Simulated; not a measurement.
# GeLiAl, a composed functional: a self-consistent calculation at fixed positions

Program: an electronic-structure code (development build), plane waves with its own PAW datasets. The cell is strained, with displaced atoms. It was generated, and needn't be a real material.

## Input

Lengths are in Å, energies in eV and positions fractional. Keys for the starting density, mixing and convergence are left out.

```yaml
crystal:
  lattice:
    - [0.005511, 2.950382, 2.995581]
    - [2.972915, -0.015634, 3.016726]
    - [2.951658, 2.950271, 0.005622]
  atoms:
    - { symbol: Ge, position: [0.447989, 0.522987, 0.377638] }
    - { symbol: Li, position: [0.69739, 0.686421, 0.759699] }
    - { symbol: Al, position: [0.377169, 0.213899, 0.178046] }
kpoints:
  mp_grid: { grid: [3, 3, 3], shift: [0, 0, 0] }
magnetization:
  spin_polarized: false
scf:
  occupations: { method: fermi_dirac }
hamiltonian:
  pseudopotentials: { kind: paw }
  xc: { preset: r2scan0, exx: 0.267 }
basis:
  ecutwfc: 500
```

## Result

The hybrid ran on the mesh above. Its free energy and density were then corrected to a 5×5×5 mesh, by adding the change that an r2SCAN run showed between the two meshes.

- Free energy: -5045.8936 eV per cell, -1681.9645 eV per atom (its zero depends on the PAW datasets)
- Valence electrons: 20
- k-points at the start of the run: 14
- Spin: not polarised

Electrons near each atom are the smooth valence density's integral over a sphere (radii in Å: Ge 1.40, Li 1.40, Al 1.40). The spheres may overlap, only waves up to 11 Å⁻¹ are summed, and the values aren't ionic charges.

| Atom | Electrons |
|---|---|
| Ge 1 | 13.45 |
| Li 2 | 3.20 |
| Al 3 | 2.32 |

Long-wave Fourier components of the smooth valence density, as the integral over the cell of the density times exp(-iG·r), in electrons:

| h k l | d, Å | Re | Im |
|---|---|---|---|
| 0 1 0 | 3.456 | -11.1 | 2.59 |
| 1 1 1 | 3.432 | -4.74 | -9.46 |
| 1 0 0 | 3.423 | -11.1 | -1.98 |
| 0 0 1 | 3.423 | -7.05 | -6.00 |
| 1 1 0 | 3.003 | 7.88 | 0.80 |
| 0 1 1 | 2.959 | 5.78 | 4.82 |
| 1 0 1 | 2.958 | 2.21 | 8.30 |
| 1 2 1 | 2.117 | 5.65 | 6.72 |
| 0 1 -1 | 2.113 | 5.86 | -5.30 |
| 2 1 1 | 2.102 | 2.93 | 8.52 |
| 1 0 -1 | 2.099 | 8.13 | -2.64 |
| 1 -1 0 | 2.098 | 8.24 | 3.34 |
| 1 1 2 | 2.087 | -0.05 | 8.11 |
| 1 2 0 | 1.814 | -5.35 | -1.14 |

This state isn't known to be the ground state.
